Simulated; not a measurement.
# Ca2Pd6B8, r2SCAN +U: a self-consistent calculation at fixed positions

Program: an electronic-structure code (development build), plane waves with its own PAW datasets. The cell is a known structure type with other elements put in, at an estimated volume. It was generated, and needn't be a real material.

## Input

Lengths are in Å, energies in eV and positions fractional. Keys for the starting density, mixing and convergence are left out.

```yaml
crystal:
  lattice:
    - [5.689957, 0.0, 0.0]
    - [0.0, 5.689957, 0.0]
    - [0.0, 0.0, 5.689957]
  atoms:
    - { symbol: Ca, position: [0.0, 0.0, 0.0] }
    - { symbol: Ca, position: [0.5, 0.5, 0.5] }
    - { symbol: Pd, position: [0.25, 0.0, 0.5] }
    - { symbol: Pd, position: [0.5, 0.75, 0.0] }
    - { symbol: Pd, position: [0.75, 0.0, 0.5] }
    - { symbol: Pd, position: [0.5, 0.25, 0.0] }
    - { symbol: Pd, position: [0.0, 0.5, 0.75] }
    - { symbol: Pd, position: [0.0, 0.5, 0.25] }
    - { symbol: B, position: [0.25, 0.25, 0.25] }
    - { symbol: B, position: [0.25, 0.75, 0.75] }
    - { symbol: B, position: [0.75, 0.75, 0.25] }
    - { symbol: B, position: [0.75, 0.25, 0.75] }
    - { symbol: B, position: [0.75, 0.75, 0.75] }
    - { symbol: B, position: [0.75, 0.25, 0.25] }
    - { symbol: B, position: [0.25, 0.25, 0.75] }
    - { symbol: B, position: [0.25, 0.75, 0.25] }
kpoints:
  mp_grid: { grid: [3, 3, 3], shift: [0.0, 0.0, 0.0] }
magnetization:
  spin_polarized: false
scf:
  occupations: { method: gaussian, width: 0.0312 }
  lower_state_search: "off"
hamiltonian:
  pseudopotentials: { kind: paw }
  xc: r2scan
  hubbard:
    projectors: all-electron-ortho-atomic
    sites: [{ species: Pd, l: d, u_eff: 2.52 }]
basis:
  ecutwfc: 500
```

## Result

- Free energy: -46791.0889 eV per cell, -2924.4431 eV per atom (its zero depends on the PAW datasets)
- Energy extrapolated to zero smearing: -46791.0815 eV per cell
- Valence electrons: 152
- k-points at the start of the run: 4
- Spin: not polarised

Electrons near each atom are the smooth valence density's integral over a sphere (radii in Å: Ca 1.40, Pd 1.40, B 1.15). The spheres may overlap, only waves up to 11 Å⁻¹ are summed, and the values aren't ionic charges.

| Atom | Electrons |
|---|---|
| Ca 1 | 9.00 |
| Ca 2 | 9.00 |
| Pd 3 | 18.06 |
| Pd 4 | 18.06 |
| Pd 5 | 18.06 |
| Pd 6 | 18.06 |
| Pd 7 | 18.06 |
| Pd 8 | 18.06 |
| B 9 | 3.05 |
| B 10 | 3.05 |
| B 11 | 3.05 |
| B 12 | 3.05 |
| B 13 | 3.05 |
| B 14 | 3.05 |
| B 15 | 3.05 |
| B 16 | 3.05 |

Eigenvalues of the Hubbard occupation matrices (for one spin):

- Pd 3 4d: 0.82 0.89 0.93 0.95 0.95
- Pd 4 4d: 0.82 0.89 0.93 0.95 0.95
- Pd 5 4d: 0.82 0.89 0.93 0.95 0.95
- Pd 6 4d: 0.82 0.89 0.93 0.95 0.95
- Pd 7 4d: 0.82 0.89 0.93 0.95 0.95
- Pd 8 4d: 0.82 0.89 0.93 0.95 0.95

Long-wave Fourier components of the smooth valence density, as its integral over the cell times exp(-iG·r), in electrons:

| h k l | d, Å | Re | Im |
|---|---|---|---|
| 0 1 1 | 4.023 | -14.0 | 0.00 |
| 0 1 -1 | 4.023 | -14.0 | 0.00 |
| 1 0 1 | 4.023 | -14.0 | 0.00 |
| 1 0 -1 | 4.023 | -14.0 | 0.00 |
| 1 1 0 | 4.023 | -14.0 | 0.00 |
| 1 -1 0 | 4.023 | -14.0 | 0.00 |
| 0 0 2 | 2.845 | 23.5 | 0.00 |
| 0 2 0 | 2.845 | 23.5 | 0.00 |
| 2 0 0 | 2.845 | 23.5 | 0.00 |
| 0 1 2 | 2.545 | 40.0 | 0.00 |
| 0 1 -2 | 2.545 | 40.0 | 0.00 |
| 0 2 1 | 2.545 | -40.0 | 0.00 |
| 0 2 -1 | 2.545 | -40.0 | 0.00 |
| 1 0 2 | 2.545 | -40.0 | 0.00 |

This state isn't known to be the ground state.
